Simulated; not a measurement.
# Ni, revPBE: a self-consistent calculation at fixed positions

Program: an electronic-structure code (development build), plane waves with its own PAW datasets. The system is an isolated atom, molecule or cluster in a periodic box.

## Input

Lengths are in Å, energies in eV and positions fractional. Keys for the starting density, mixing and convergence are left out.

```yaml
crystal:
  lattice:
    - [9.394229, 0.0, 0.0]
    - [0.0, 8.473766, 0.0]
    - [0.0, 0.0, 11.810317]
  atoms:
    - { symbol: Ni, position: [0.620874, 0.743548, 0.687526] }
kpoints:
  mp_grid: { grid: [1, 1, 1], shift: [0.0, 0.0, 0.0] }
magnetization:
  spin_polarized: false
scf:
  occupations: { method: cold, width: 0.0151 }
  lower_state_search: "off"
hamiltonian:
  pseudopotentials: { kind: paw }
  xc: revpbe
basis:
  ecutwfc: 420
```

## Result

- Free energy: -5838.2230 eV per cell, -5838.2230 eV per atom (its zero depends on the PAW datasets)
- Energy extrapolated to zero smearing: -5838.2216 eV per cell
- Valence electrons: 18
- k-points at the start of the run: 1
- Spin: not polarised

Electrons near each atom are the smooth valence density's integral over a sphere (radii in Å: Ni 1.38). The spheres may overlap, only waves up to 11 Å⁻¹ are summed, and the values aren't ionic charges.

| Atom | Electrons |
|---|---|
| Ni 1 | 16.83 |

Long-wave Fourier components of the smooth valence density, as its integral over the cell times exp(-iG·r), in electrons:

| h k l | d, Å | Re | Im |
|---|---|---|---|
| 0 0 1 | 11.810 | -6.73 | 16.3 |
| 1 0 0 | 9.394 | -12.6 | 12.0 |
| 0 1 0 | 8.474 | -0.70 | 17.2 |
| 1 0 1 | 7.352 | -6.10 | -15.9 |
| 1 0 -1 | 7.352 | 15.5 | 6.91 |
| 0 1 1 | 6.885 | -15.3 | -7.07 |
| 0 1 -1 | 6.885 | 15.8 | -5.81 |
| 1 1 0 | 6.292 | -11.0 | -12.5 |
| 1 -1 0 | 6.292 | 12.0 | 11.6 |
| 0 0 2 | 5.905 | -11.7 | -11.7 |
| 1 1 1 | 5.553 | 15.5 | -5.24 |
| 1 1 -1 | 5.553 | -7.24 | 14.6 |
| 1 -1 1 | 5.553 | -15.0 | 6.47 |
| 1 -1 -1 | 5.553 | 6.03 | -15.2 |

This state isn't known to be the ground state.
